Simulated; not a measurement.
# Dy2TeC2, PBE: a self-consistent calculation at fixed positions

Program: an electronic-structure code (development build), plane waves with its own PAW datasets. The cell is a known structure type with other elements put in, then strained and with its atoms displaced. It was generated, and needn't be a real material.

## Input

Lengths are in Å, energies in eV and positions fractional. Keys for the starting density, mixing and convergence are left out.

```yaml
crystal:
  lattice:
    - [3.432959, 6.03857, -0.059189]
    - [-3.432683, 6.03841, -0.038574]
    - [-0.014724, -0.040316, 4.945347]
  atoms:
    - { symbol: Dy, position: [0.31843, 0.327732, 0.280982] }
    - { symbol: Dy, position: [0.654783, 0.673759, 0.690875] }
    - { symbol: Te, position: [0.991099, 0.992469, 0.982548] }
    - { symbol: C, position: [0.015139, 0.993949, 0.374728] }
    - { symbol: C, position: [0.007053, 0.003392, 0.622169] }
kpoints:
  mp_grid: { grid: [3, 3, 4], shift: [0.0, 0.5, 0.0] }
magnetization:
  spin_polarized: false
scf:
  occupations: { method: fermi_dirac }
  lower_state_search: "off"
hamiltonian:
  pseudopotentials: { kind: paw }
  xc: pbe
basis:
  ecutwfc: 420
```

## Result

- Free energy: -28677.3426 eV per cell, -5735.4685 eV per atom (its zero depends on the PAW datasets)
- Energy extrapolated to zero smearing: -28676.4551 eV per cell
- Valence electrons: 64
- k-points at the start of the run: 19
- Spin: not polarised

Electrons near each atom are the smooth valence density's integral over a sphere (radii in Å: Dy 1.40, Te 1.40, C 1.06). The spheres may overlap, only waves up to 11 Å⁻¹ are summed, and the values aren't ionic charges.

| Atom | Electrons |
|---|---|
| Dy 1 | 17.73 |
| Dy 2 | 17.73 |
| Te 3 | 14.75 |
| C 4 | 4.44 |
| C 5 | 4.63 |

Long-wave Fourier components of the smooth valence density, as its integral over the cell times exp(-iG·r), in electrons:

| h k l | d, Å | Re | Im |
|---|---|---|---|
| 1 1 0 | 6.038 | 2.10 | -0.48 |
| 0 1 0 | 5.968 | 4.77 | 0.79 |
| 1 0 0 | 5.968 | 3.88 | -1.13 |
| 0 0 1 | 4.945 | -0.94 | 0.55 |
| 1 1 -1 | 3.856 | -12.0 | 0.43 |
| 1 0 -1 | 3.833 | 35.6 | -0.37 |
| 0 1 -1 | 3.813 | 35.3 | -3.33 |
| 0 1 1 | 3.803 | -13.8 | -0.06 |
| 1 1 1 | 3.796 | 34.2 | 7.26 |
| 1 0 1 | 3.783 | -13.1 | -1.36 |
| 1 2 0 | 3.473 | 43.4 | 3.40 |
| 2 1 0 | 3.472 | 43.1 | 5.55 |
| 1 -1 0 | 3.433 | 43.2 | 2.14 |
| 2 2 0 | 3.019 | 3.38 | -0.28 |

This state isn't known to be the ground state.
